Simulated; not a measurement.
# SrCoO3, a composed functional: a self-consistent calculation at fixed positions

Program: an electronic-structure code (development build), plane waves with its own PAW datasets. The cell matches entry 1551939 of the Crystallography Open Database, at 0.975 times its volume per atom.

## Input

Lengths are in Å, energies in eV and positions fractional. Keys for the starting density, mixing and convergence are left out.

```yaml
crystal:
  lattice:
    - [3.796936, 0.0, 0.0]
    - [0.0, 3.796936, 0.0]
    - [0.0, 0.0, 3.796936]
  atoms:
    - { symbol: Sr, position: [0.0, 0.0, 0.0], spin: 0.0 }
    - { symbol: Co, position: [0.5, 0.5, 0.5], spin: 3.0 }
    - { symbol: O, position: [0.5, 0.5, 0.0], spin: 0.0 }
    - { symbol: O, position: [0.0, 0.5, 0.5], spin: 0.0 }
    - { symbol: O, position: [0.5, 0.0, 0.5], spin: 0.0 }
kpoints:
  mp_grid: { grid: [3, 3, 3], shift: [0, 0, 0] }
magnetization:
  spin_polarized: true
scf:
  occupations: { method: fermi_dirac }
hamiltonian:
  pseudopotentials: { kind: paw }
  xc:
    exchange: pbe
    correlation: pbe
    exx: [{ coeff: 0.276, omega: 0.951 }, { coeff: 0.102 }]
basis:
  ecutwfc: 420
```

## Result

The hybrid ran on the mesh above. Its free energy and density were then corrected to a 5×5×5 mesh, by adding the change that a PBE run showed between the two meshes.

- Free energy: -10373.3474 eV per cell, -2074.6695 eV per atom (its zero depends on the PAW datasets)
- Valence electrons: 45
- Spin: collinear
- Total spin moment of the cell: about 3.0 μB

Electrons near each atom are the smooth valence density's integral over a sphere (radii in Å: Sr 1.40, Co 1.39, O 0.95). The spheres may overlap, only waves up to 11 Å⁻¹ are summed, and the values aren't ionic charges. The spin moments are the program's own, from other spheres that don't overlap.

| Atom | Electrons | Spin moment, μB |
|---|---|---|
| Sr 1 | 8.10 | 0.00 |
| Co 2 | 17.71 | 2.50 |
| O 3 | 5.70 | 0.08 |
| O 4 | 5.70 | 0.08 |
| O 5 | 5.70 | 0.08 |

Long-wave Fourier components of the smooth valence density, as its integral over the cell times exp(-iG·r), in electrons:

| h k l | d, Å | Re | Im |
|---|---|---|---|
| 0 0 1 | 3.797 | -12.7 | 0.00 |
| 0 1 0 | 3.797 | -12.7 | 0.00 |
| 1 0 0 | 3.797 | -12.7 | 0.00 |
| 0 1 1 | 2.685 | 11.4 | 0.00 |
| 0 1 -1 | 2.685 | 11.3 | 0.00 |
| 1 0 1 | 2.685 | 11.4 | 0.00 |
| 1 0 -1 | 2.685 | 11.3 | 0.00 |
| 1 1 0 | 2.685 | 11.3 | 0.00 |
| 1 -1 0 | 2.685 | 11.4 | 0.00 |
| 1 1 1 | 2.192 | 2.88 | 0.00 |
| 1 1 -1 | 2.192 | 2.94 | 0.00 |
| 1 -1 1 | 2.192 | 2.88 | 0.00 |
| 1 -1 -1 | 2.192 | 2.88 | 0.00 |
| 0 0 2 | 1.899 | 19.4 | 0.00 |

This state isn't known to be the ground state.
